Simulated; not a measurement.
# Nd2Tl6, PBE: a self-consistent calculation at fixed positions

Program: an electronic-structure code (development build), plane waves with its own PAW datasets. The cell matches entry 1523452 of the Crystallography Open Database, at 0.993 times its volume per atom.

## Input

Lengths are in Å, energies in eV and positions fractional. Keys for the starting density, mixing and convergence are left out.

```yaml
crystal:
  lattice:
    - [4.72644415, 4.72644415, 0.0]
    - [4.72644415, -4.72644415, 0.0]
    - [0.0, 0.0, 4.72644415]
  atoms:
    - { symbol: Nd, position: [0.0, 0.0, 0.0], spin: 3.0 }
    - { symbol: Nd, position: [0.5, 0.5, 0.0], spin: -3.0 }
    - { symbol: Tl, position: [0.25, 0.75, 0.5] }
    - { symbol: Tl, position: [0.75, 0.25, 0.5] }
    - { symbol: Tl, position: [0.25, 0.25, 0.5] }
    - { symbol: Tl, position: [0.75, 0.75, 0.5] }
    - { symbol: Tl, position: [0.0, 0.5, 0.0] }
    - { symbol: Tl, position: [0.5, 0.0, 0.0] }
kpoints:
  mp_grid: { grid: [3, 3, 4], shift: [0.0, 0.0, 0.5] }
magnetization:
  spin_polarized: true
scf:
  occupations: { method: fermi_dirac }
hamiltonian:
  pseudopotentials: { kind: paw }
  xc: pbe
basis:
  ecutwfc: 420
```

## Result

- Free energy: -83329.0076 eV per cell, -10416.1260 eV per atom (its zero depends on the PAW datasets)
- Energy extrapolated to zero smearing: -83328.8212 eV per cell
- Valence electrons: 106
- k-points at the start of the run: 18 (the crystal's symmetry wasn't imposed)
- Spin: collinear
- Total spin moment of the cell: about 0.0 μB

Electrons near each atom are the smooth valence density's integral over a sphere (radii in Å: Nd 1.40, Tl 1.40). The spheres may overlap, only waves up to 11 Å⁻¹ are summed, and the values aren't ionic charges. The spin moments are the program's own, from other spheres that don't overlap.

| Atom | Electrons | Spin moment, μB |
|---|---|---|
| Nd 1 | 11.59 | 3.44 |
| Nd 2 | 11.59 | -3.44 |
| Tl 3 | 11.35 | 0.00 |
| Tl 4 | 11.35 | 0.00 |
| Tl 5 | 11.35 | 0.00 |
| Tl 6 | 11.35 | 0.00 |
| Tl 7 | 11.34 | 0.00 |
| Tl 8 | 11.34 | 0.00 |

Long-wave Fourier components of the smooth valence density, as its integral over the cell times exp(-iG·r), in electrons:

| h k l | d, Å | Re | Im |
|---|---|---|---|
| 0 0 1 | 4.726 | 0.21 | 0.00 |
| 1 1 0 | 4.726 | 0.25 | 0.00 |
| 1 -1 0 | 4.726 | 0.25 | 0.00 |
| 0 2 0 | 3.342 | -0.61 | 0.00 |
| 1 1 1 | 3.342 | -0.62 | 0.00 |
| 1 1 -1 | 3.342 | -0.62 | 0.00 |
| 1 -1 1 | 3.342 | -0.62 | 0.00 |
| 1 -1 -1 | 3.342 | -0.62 | 0.00 |
| 2 0 0 | 3.342 | -0.61 | 0.00 |
| 0 2 1 | 2.729 | 48.5 | 0.00 |
| 0 2 -1 | 2.729 | 48.5 | 0.00 |
| 2 0 1 | 2.729 | 48.5 | 0.00 |
| 2 0 -1 | 2.729 | 48.5 | 0.00 |
| 0 0 2 | 2.363 | 39.5 | 0.00 |

This state isn't known to be the ground state. An open f shell has many self-consistent states, and a run often ends in a higher one.
